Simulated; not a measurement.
# H, a composed functional: a self-consistent calculation at fixed positions

Program: an electronic-structure code (development build), plane waves with its own PAW datasets. The cell is a known structure type with other elements put in, at an estimated volume. It was generated, and needn't be a real material.

## Input

Lengths are in Å, energies in eV and positions fractional. Keys for the starting density, mixing and convergence are left out.

```yaml
crystal:
  lattice:
    - [-1.188537, 1.188537, 1.188537]
    - [1.188537, -1.188537, 1.188537]
    - [1.188537, 1.188537, -1.188537]
  atoms:
    - { symbol: H, position: [0.0, 0.0, 0.0] }
kpoints:
  mp_grid: { grid: [10, 10, 10], shift: [0.0, 0.0, 0.0] }
magnetization:
  spin_polarized: false
scf:
  occupations: { method: tetrahedron }
  lower_state_search: "off"
hamiltonian:
  pseudopotentials: { kind: paw }
  xc: { exchange: { b88: 0.68, pbe: 0.32 }, correlation: pbesol }
basis:
  ecutwfc: 420
```

## Result

- Free energy: -14.2660 eV per cell, -14.2660 eV per atom (its zero depends on the PAW datasets)
- Valence electrons: 1
- k-points at the start of the run: 47
- Spin: not polarised

Electrons near each atom are the smooth valence density's integral over a sphere (radii in Å: H 0.66). The spheres may overlap, only waves up to 11 Å⁻¹ are summed, and the values aren't ionic charges.

| Atom | Electrons |
|---|---|
| H 1 | 0.41 |

Long-wave Fourier components of the smooth valence density, as its integral over the cell times exp(-iG·r), in electrons:

| h k l | d, Å | Re | Im |
|---|---|---|---|
| 0 0 1 | 1.681 | 0.20 | 0.00 |
| 0 1 0 | 1.681 | 0.20 | 0.00 |
| 0 1 -1 | 1.681 | 0.20 | 0.00 |
| 1 0 0 | 1.681 | 0.20 | 0.00 |
| 1 0 -1 | 1.681 | 0.20 | 0.00 |
| 1 -1 0 | 1.681 | 0.20 | 0.00 |
| 1 1 -1 | 1.188 | 0.09 | 0.00 |
| 1 -1 1 | 1.188 | 0.09 | 0.00 |
| 1 -1 -1 | 1.188 | 0.09 | 0.00 |
| 0 1 1 | 0.970 | 0.05 | 0.00 |
| 0 1 -2 | 0.970 | 0.05 | 0.00 |
| 0 2 -1 | 0.970 | 0.05 | 0.00 |
| 1 0 1 | 0.970 | 0.05 | 0.00 |
| 1 0 -2 | 0.970 | 0.05 | 0.00 |

This state isn't known to be the ground state.
